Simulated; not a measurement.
# Cu4Sr2O6, PBE +U: a self-consistent calculation at fixed positions

Program: an electronic-structure code (development build), plane waves with its own PAW datasets. The cell matches entry 4124614 of the Crystallography Open Database, at 0.961 times its volume per atom.

## Input

Lengths are in Å, energies in eV and positions fractional. Keys for the starting density, mixing and convergence are left out.

```yaml
crystal:
  lattice:
    - [3.83162513, 0.0, 0.0]
    - [0.0, 10.47887756, 0.0]
    - [0.0, 0.0, 3.23546519]
  atoms:
    - { symbol: Cu, position: [0.75, 0.0711, 0.2456] }
    - { symbol: Cu, position: [0.75, 0.4289, 0.2456] }
    - { symbol: Cu, position: [0.25, 0.9289, 0.7544] }
    - { symbol: Cu, position: [0.25, 0.5711, 0.7544] }
    - { symbol: Sr, position: [0.25, 0.25, 0.753] }
    - { symbol: Sr, position: [0.75, 0.75, 0.247] }
    - { symbol: O, position: [0.25, 0.0698, 0.24] }
    - { symbol: O, position: [0.25, 0.4302, 0.24] }
    - { symbol: O, position: [0.75, 0.9302, 0.76] }
    - { symbol: O, position: [0.75, 0.5698, 0.76] }
    - { symbol: O, position: [0.75, 0.25, 0.5095] }
    - { symbol: O, position: [0.25, 0.75, 0.4905] }
kpoints:
  mp_grid: { grid: [5, 2, 6], shift: [0.5, 0.5, 0.5] }
magnetization:
  spin_polarized: true
scf:
  occupations: { method: fermi_dirac }
hamiltonian:
  pseudopotentials: { kind: paw }
  xc: pbe
  hubbard:
    projectors: all-electron-ortho-atomic
    sites: [{ species: Cu, l: d, u_eff: 3.44 }]
basis:
  ecutwfc: 420
```

## Result

- Free energy: -36987.3225 eV per cell, -3082.2769 eV per atom (its zero depends on the PAW datasets)
- Energy extrapolated to zero smearing: -36987.2612 eV per cell
- Valence electrons: 132
- k-points at the start of the run: 9
- Spin: collinear, with every site's spin moment under 0.01 μB

Electrons near each atom are the smooth valence density's integral over a sphere (radii in Å: Cu 1.40, Sr 1.40, O 0.95). The spheres may overlap, only waves up to 11 Å⁻¹ are summed, and the values aren't ionic charges.

| Atom | Electrons |
|---|---|
| Cu 1 | 19.03 |
| Cu 2 | 19.03 |
| Cu 3 | 19.03 |
| Cu 4 | 19.03 |
| Sr 5 | 8.66 |
| Sr 6 | 8.66 |
| O 7 | 5.70 |
| O 8 | 5.70 |
| O 9 | 5.70 |
| O 10 | 5.70 |
| O 11 | 5.76 |
| O 12 | 5.76 |

Long-wave Fourier components of the smooth valence density, as its integral over the cell times exp(-iG·r), in electrons:

| h k l | d, Å | Re | Im |
|---|---|---|---|
| 0 2 0 | 5.239 | 30.9 | 0.00 |
| 1 1 0 | 3.599 | 17.0 | 0.00 |
| 1 -1 0 | 3.599 | -17.0 | 0.00 |
| 0 0 1 | 3.236 | -6.37 | 0.00 |
| 0 1 1 | 3.091 | -22.7 | 0.00 |
| 0 1 -1 | 3.091 | 22.7 | 0.00 |
| 0 2 1 | 2.753 | 9.90 | 0.00 |
| 0 2 -1 | 2.753 | 9.90 | 0.00 |
| 0 4 0 | 2.620 | 1.50 | 0.00 |
| 1 3 0 | 2.581 | 36.6 | 0.00 |
| 1 -3 0 | 2.581 | -36.6 | 0.00 |
| 1 0 1 | 2.472 | 44.0 | 0.00 |
| 1 0 -1 | 2.472 | -44.0 | 0.00 |
| 1 1 1 | 2.406 | -7.47 | 0.00 |

This state isn't known to be the ground state.
